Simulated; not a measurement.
# Al4Eu, a composed functional: a self-consistent calculation at fixed positions

Program: an electronic-structure code (development build), plane waves with its own PAW datasets. The cell is a known structure type with other elements put in, at an estimated volume. It was generated, and needn't be a real material.

## Input

Lengths are in Å, energies in eV and positions fractional. Keys for the starting density, mixing and convergence are left out.

```yaml
crystal:
  lattice:
    - [0.0, 4.47826066, 0.0]
    - [4.47826066, 0.0, 0.0]
    - [2.23913083, 2.23913083, -5.58969603]
  atoms:
    - { symbol: Al, position: [0.75, 0.25, 0.5] }
    - { symbol: Al, position: [0.25, 0.75, 0.5] }
    - { symbol: Al, position: [0.39572, 0.39572, 0.20856] }
    - { symbol: Al, position: [0.60428, 0.60428, 0.79144] }
    - { symbol: Eu, position: [0.0, 0.0, 0.0], spin: 7.0 }
kpoints:
  mp_grid: { grid: [3, 3, 2], shift: [0, 0, 0] }
magnetization:
  spin_polarized: true
scf:
  occupations: { method: fermi_dirac }
hamiltonian:
  pseudopotentials: { kind: paw }
  xc:
    exchange: pbe
    correlation: pbe
    exx: { coeff: 0.31, omega: 0.173 }
basis:
  ecutwfc: 420
```

## Result

The hybrid ran on the mesh above. Its free energy and density were then corrected to a 4×4×3 mesh, by adding the change that a PBE run showed between the two meshes.

- Free energy: -10922.2497 eV per cell, -2184.4499 eV per atom (its zero depends on the PAW datasets)
- Valence electrons: 29
- k-points at the start of the run: 8
- Spin: collinear
- Total spin moment of the cell: about 7.1 μB

Electrons near each atom are the smooth valence density's integral over a sphere (radii in Å: Al 1.40, Eu 1.40). The spheres may overlap, only waves up to 11 Å⁻¹ are summed, and the values aren't ionic charges. The spin moments are the program's own, from other spheres that don't overlap.

| Atom | Electrons | Spin moment, μB |
|---|---|---|
| Al 1 | 1.94 | -0.01 |
| Al 2 | 1.94 | -0.01 |
| Al 3 | 2.19 | -0.01 |
| Al 4 | 2.19 | -0.01 |
| Eu 5 | 14.85 | 6.97 |

Long-wave Fourier components of the smooth valence density, as its integral over the cell times exp(-iG·r), in electrons:

| h k l | d, Å | Re | Im |
|---|---|---|---|
| 0 0 1 | 5.590 | 11.3 | 0.00 |
| 0 1 0 | 4.157 | 10.2 | 0.00 |
| 0 1 1 | 4.157 | 10.2 | 0.00 |
| 1 0 0 | 4.157 | 10.2 | 0.00 |
| 1 0 1 | 4.157 | 10.2 | 0.00 |
| 1 -1 0 | 3.167 | 10.2 | 0.00 |
| 1 1 1 | 3.167 | 10.2 | 0.00 |
| 0 1 2 | 2.865 | 9.72 | 0.00 |
| 0 1 -1 | 2.865 | 9.72 | 0.00 |
| 1 0 2 | 2.865 | 9.72 | 0.00 |
| 1 0 -1 | 2.865 | 9.72 | 0.00 |
| 0 0 2 | 2.795 | 9.16 | 0.00 |
| 1 1 0 | 2.755 | 9.81 | 0.00 |
| 1 1 2 | 2.755 | 9.81 | 0.00 |

This state isn't known to be the ground state.
